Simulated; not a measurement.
# CaCuO2, a composed functional: a self-consistent calculation at fixed positions

Program: an electronic-structure code (development build), plane waves with its own PAW datasets. The cell is strained, with displaced atoms. It was generated, and needn't be a real material.

## Input

Lengths are in Å, energies in eV and positions fractional. Keys for the starting density, mixing and convergence are left out.

```yaml
crystal:
  lattice:
    - [3.930575, 0.135607, -0.011424]
    - [0.135607, 3.820813, 0.091118]
    - [-0.009413, 0.075078, 3.09766]
  atoms:
    - { symbol: Ca, position: [0.503759, 0.500017, 0.512299] }
    - { symbol: Cu, position: [0.007653, 0.974231, 0.032139] }
    - { symbol: O, position: [0.997534, 0.485399, 0.007454] }
    - { symbol: O, position: [0.503314, 0.995099, 0.998757] }
kpoints:
  mp_grid: { grid: [5, 5, 6], shift: [0.0, 0.5, 0.5] }
magnetization:
  spin_polarized: false
scf:
  occupations: { method: gaussian, width: 0.0427 }
  lower_state_search: "off"
hamiltonian:
  pseudopotentials: { kind: paw }
  xc: { exchange: r2scan, correlation: pbesol }
basis:
  ecutwfc: 500
```

## Result

- Free energy: -9603.6253 eV per cell, -2400.9063 eV per atom (its zero depends on the PAW datasets)
- Energy extrapolated to zero smearing: -9603.6248 eV per cell
- Valence electrons: 41
- k-points at the start of the run: 75
- Spin: not polarised

Electrons near each atom are the smooth valence density's integral over a sphere (radii in Å: Ca 1.40, Cu 1.40, O 0.95). The spheres may overlap, only waves up to 11 Å⁻¹ are summed, and the values aren't ionic charges.

| Atom | Electrons |
|---|---|
| Ca 1 | 8.59 |
| Cu 2 | 19.18 |
| O 3 | 5.75 |
| O 4 | 5.73 |

Long-wave Fourier components of the smooth valence density, as its integral over the cell times exp(-iG·r), in electrons:

| h k l | d, Å | Re | Im |
|---|---|---|---|
| 1 0 0 | 3.923 | 9.07 | -0.42 |
| 0 1 0 | 3.811 | 8.87 | 2.24 |
| 0 0 1 | 3.095 | 17.8 | -2.67 |
| 1 1 0 | 2.835 | 10.6 | 0.96 |
| 1 -1 0 | 2.642 | 10.1 | -2.44 |
| 0 1 1 | 2.461 | 17.7 | -0.91 |
| 1 0 -1 | 2.440 | 17.5 | 2.60 |
| 1 0 1 | 2.420 | 17.1 | -3.74 |
| 0 1 -1 | 2.347 | 16.3 | 4.45 |
| 1 1 1 | 2.122 | 1.45 | -0.92 |
| 1 1 -1 | 2.060 | 1.11 | 2.94 |
| 1 -1 -1 | 2.050 | 1.65 | -0.02 |
| 1 -1 1 | 1.972 | 0.96 | -3.68 |
| 2 0 0 | 1.962 | 20.6 | -1.29 |

This state isn't known to be the ground state.
